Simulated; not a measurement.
# I6O24Rb6, a composed functional: a self-consistent calculation at fixed positions

Program: an electronic-structure code (development build), plane waves with its own PAW datasets. The cell is a slab in vacuum. It was generated, and needn't be a real material.

## Input

Lengths are in Å, energies in eV and positions fractional. Keys for the starting density, mixing and convergence are left out.

```yaml
crystal:
  lattice:
    - [7.719959, 0.0, 0.0]
    - [2.25858, -5.54384, 0.0]
    - [0.0, 0.0, 32.03707581]
  atoms:
    - { symbol: I, position: [0.877711, 0.567414, 0.30560533] }
    - { symbol: I, position: [0.214816, 0.38282, 0.47725619] }
    - { symbol: I, position: [0.558412, 0.20954, 0.64737068] }
    - { symbol: I, position: [0.467767, 0.266999, 0.34884272] }
    - { symbol: I, position: [0.803844, 0.088343, 0.5211998] }
    - { symbol: I, position: [0.139281, 0.921645, 0.69150188] }
    - { symbol: O, position: [0.664795, 0.036379, 0.37276852] }
    - { symbol: O, position: [0.99836, 0.865984, 0.54522152] }
    - { symbol: O, position: [0.334373, 0.697556, 0.71645476] }
    - { symbol: O, position: [0.960063, 0.307147, 0.27280932] }
    - { symbol: O, position: [0.302988, 0.13385, 0.44316488] }
    - { symbol: O, position: [0.643277, 0.95435, 0.61645227] }
    - { symbol: O, position: [0.513698, 0.367536, 0.29953199] }
    - { symbol: O, position: [0.855193, 0.183596, 0.47072704] }
    - { symbol: O, position: [0.190996, 0.016409, 0.64200187] }
    - { symbol: O, position: [0.033438, 0.687734, 0.31308007] }
    - { symbol: O, position: [0.384876, 0.512094, 0.48635898] }
    - { symbol: O, position: [0.727844, 0.344695, 0.65599473] }
    - { symbol: O, position: [0.681576, 0.781441, 0.28224315] }
    - { symbol: O, position: [0.023046, 0.593518, 0.45302481] }
    - { symbol: O, position: [0.358643, 0.43325, 0.6251315] }
    - { symbol: O, position: [0.373162, 0.518115, 0.38170409] }
    - { symbol: O, position: [0.713636, 0.351298, 0.55408239] }
    - { symbol: O, position: [0.053075, 0.171503, 0.72535977] }
    - { symbol: O, position: [0.820812, 0.460928, 0.35705] }
    - { symbol: O, position: [0.167094, 0.292906, 0.52960655] }
    - { symbol: O, position: [0.505817, 0.104173, 0.7008381] }
    - { symbol: O, position: [0.288439, 0.133442, 0.34188151] }
    - { symbol: O, position: [0.633878, 0.963192, 0.51365546] }
    - { symbol: O, position: [0.970647, 0.792713, 0.6855024] }
    - { symbol: Rb, position: [0.04859, 0.976705, 0.39389659] }
    - { symbol: Rb, position: [0.382943, 0.797374, 0.56360535] }
    - { symbol: Rb, position: [0.721648, 0.619611, 0.7346824] }
    - { symbol: Rb, position: [0.28979, 0.865621, 0.2653176] }
    - { symbol: Rb, position: [0.638287, 0.673989, 0.43461043] }
    - { symbol: Rb, position: [0.976337, 0.510078, 0.60488789] }
kpoints:
  mp_grid: { grid: [3, 3, 1], shift: [0.5, 0.0, 0.0] }
magnetization:
  spin_polarized: false
scf:
  occupations: { method: fermi_dirac }
  lower_state_search: "off"
hamiltonian:
  pseudopotentials: { kind: paw }
  xc: { exchange: r2scan, correlation: pbesol }
efield:
  axis: 3
  dipole_correction: true
basis:
  ecutwfc: 500
```

## Result

- Free energy: -78573.5213 eV per cell, -2182.5978 eV per atom (its zero depends on the PAW datasets)
- Energy extrapolated to zero smearing: -78573.5213 eV per cell
- Valence electrons: 300
- k-points at the start of the run: 5
- Spin: not polarised

Electrons near each atom are the smooth valence density's integral over a sphere (radii in Å: I 1.40, O 0.95, Rb 1.40). The spheres may overlap, only waves up to 11 Å⁻¹ are summed, and the values aren't ionic charges.

| Atom | Electrons |
|---|---|
| I 1 | 17.07 |
| I 2 | 16.75 |
| I 3 | 16.54 |
| I 4 | 16.57 |
| I 5 | 16.68 |
| I 6 | 16.80 |
| O 7 | 5.73 |
| O 8 | 5.77 |
| O 9 | 5.74 |
| O 10 | 5.74 |
| O 11 | 5.77 |
| O 12 | 5.81 |
| O 13 | 5.74 |
| O 14 | 5.72 |
| O 15 | 5.75 |
| O 16 | 5.96 |
| O 17 | 5.75 |
| O 18 | 5.73 |
| O 19 | 5.80 |
| O 20 | 5.82 |
| O 21 | 5.76 |
| O 22 | 5.78 |
| O 23 | 5.72 |
| O 24 | 5.76 |
| O 25 | 5.66 |
| O 26 | 5.68 |
| O 27 | 5.59 |
| O 28 | 5.68 |
| O 29 | 5.78 |
| O 30 | 5.79 |
| Rb 31 | 7.47 |
| Rb 32 | 7.46 |
| Rb 33 | 7.45 |
| Rb 34 | 7.45 |
| Rb 35 | 7.46 |
| Rb 36 | 7.47 |

Long-wave Fourier components of the smooth valence density, as its integral over the cell times exp(-iG·r), in electrons:

| h k l | d, Å | Re | Im |
|---|---|---|---|
| 0 0 1 | 32.037 | -188 | -0.99 |
| 0 0 2 | 16.018 | -8.60 | -0.30 |
| 0 0 3 | 10.679 | 70.4 | 2.00 |
| 0 0 4 | 8.009 | 10.7 | -1.18 |
| 1 0 0 | 7.149 | 1.22 | 1.06 |
| 1 0 1 | 6.978 | 6.94 | -0.68 |
| 1 0 -1 | 6.978 | -4.91 | -0.05 |
| 1 0 2 | 6.529 | 1.68 | -1.15 |
| 1 0 -2 | 6.529 | -0.21 | -0.62 |
| 0 0 5 | 6.407 | -74.5 | -1.28 |
| 1 0 3 | 5.941 | -34.5 | 2.14 |
| 1 0 -3 | 5.941 | 3.99 | 0.74 |
| 0 1 0 | 5.544 | 2.41 | -26.4 |
| 1 1 0 | 5.500 | -1.20 | 22.3 |

This state isn't known to be the ground state.
